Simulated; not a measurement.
# Ba4Ti2I2O4, r2SCAN: a self-consistent calculation at fixed positions

Program: an electronic-structure code (development build), plane waves with its own PAW datasets. The cell is a known structure type with other elements put in, at an estimated volume. It was generated, and needn't be a real material.

## Input

Lengths are in Å, energies in eV and positions fractional. Keys for the starting density, mixing and convergence are left out.

```yaml
crystal:
  lattice:
    - [4.42222139, 0.0, 0.0]
    - [-2.21111069, 3.82976083, 0.0]
    - [-4.42222139, 2.55317456, 20.25825607]
  atoms:
    - { symbol: Ba, position: [0.7475, 0.2525, 0.12125] }
    - { symbol: Ba, position: [0.7475, 0.2525, 0.62125] }
    - { symbol: Ba, position: [0.2525, 0.7475, 0.37875] }
    - { symbol: Ba, position: [0.2525, 0.7475, 0.87875] }
    - { symbol: Ti, position: [0.5, 0.5, 0.25], spin: 1.0 }
    - { symbol: Ti, position: [0.5, 0.5, 0.75], spin: -1.0 }
    - { symbol: I, position: [0.0, 0.0, 0.0] }
    - { symbol: I, position: [0.0, 0.0, 0.5] }
    - { symbol: O, position: [0.439, 0.561, 0.1585] }
    - { symbol: O, position: [0.439, 0.561, 0.6585] }
    - { symbol: O, position: [0.561, 0.439, 0.3415] }
    - { symbol: O, position: [0.561, 0.439, 0.8415] }
kpoints:
  mp_grid: { grid: [5, 5, 1], shift: [0.0, 0.0, 0.0] }
magnetization:
  spin_polarized: true
scf:
  occupations: { method: gaussian, width: 0.2057 }
hamiltonian:
  pseudopotentials: { kind: paw }
  xc: r2scan
basis:
  ecutwfc: 500
```

## Result

- Free energy: -46214.1729 eV per cell, -3851.1811 eV per atom (its zero depends on the PAW datasets)
- Energy extrapolated to zero smearing: -46214.1456 eV per cell
- Valence electrons: 122
- k-points at the start of the run: 9
- Spin: collinear
- Total spin moment of the cell: about 0.0 μB

Electrons near each atom are the smooth valence density's integral over a sphere (radii in Å: Ba 1.40, Ti 1.40, I 1.40, O 0.95). The spheres may overlap, only waves up to 11 Å⁻¹ are summed, and the values aren't ionic charges. The spin moments are the program's own, from other spheres that don't overlap.

| Atom | Electrons | Spin moment, μB |
|---|---|---|
| Ba 1 | 7.38 | 0.00 |
| Ba 2 | 7.38 | 0.00 |
| Ba 3 | 7.38 | 0.00 |
| Ba 4 | 7.38 | 0.00 |
| Ti 5 | 11.33 | 0.43 |
| Ti 6 | 11.33 | -0.43 |
| I 7 | 15.19 | 0.00 |
| I 8 | 15.19 | 0.00 |
| O 9 | 5.71 | -0.02 |
| O 10 | 5.71 | 0.02 |
| O 11 | 5.71 | -0.02 |
| O 12 | 5.71 | 0.02 |

Long-wave Fourier components of the smooth valence density, as its integral over the cell times exp(-iG·r), in electrons:

| h k l | d, Å | Re | Im |
|---|---|---|---|
| 0 0 2 | 10.129 | 1.41 | 0.00 |
| 0 0 4 | 5.065 | 6.83 | 0.00 |
| 0 1 0 | 3.800 | -12.2 | 0.00 |
| 1 -1 -2 | 3.800 | -12.2 | 0.00 |
| 1 0 0 | 3.800 | -12.2 | 0.00 |
| 1 -1 0 | 3.714 | 36.1 | 0.00 |
| 0 1 2 | 3.714 | 36.1 | 0.00 |
| 1 0 -2 | 3.714 | 36.1 | 0.00 |
| 1 -1 -4 | 3.420 | 56.0 | 0.00 |
| 0 1 -2 | 3.420 | 56.0 | 0.00 |
| 1 0 2 | 3.420 | 56.0 | 0.00 |
| 0 0 6 | 3.376 | 22.6 | 0.00 |
| 1 0 -4 | 3.240 | 11.8 | 0.00 |
| 1 -1 2 | 3.240 | 11.8 | 0.00 |

This state isn't known to be the ground state.
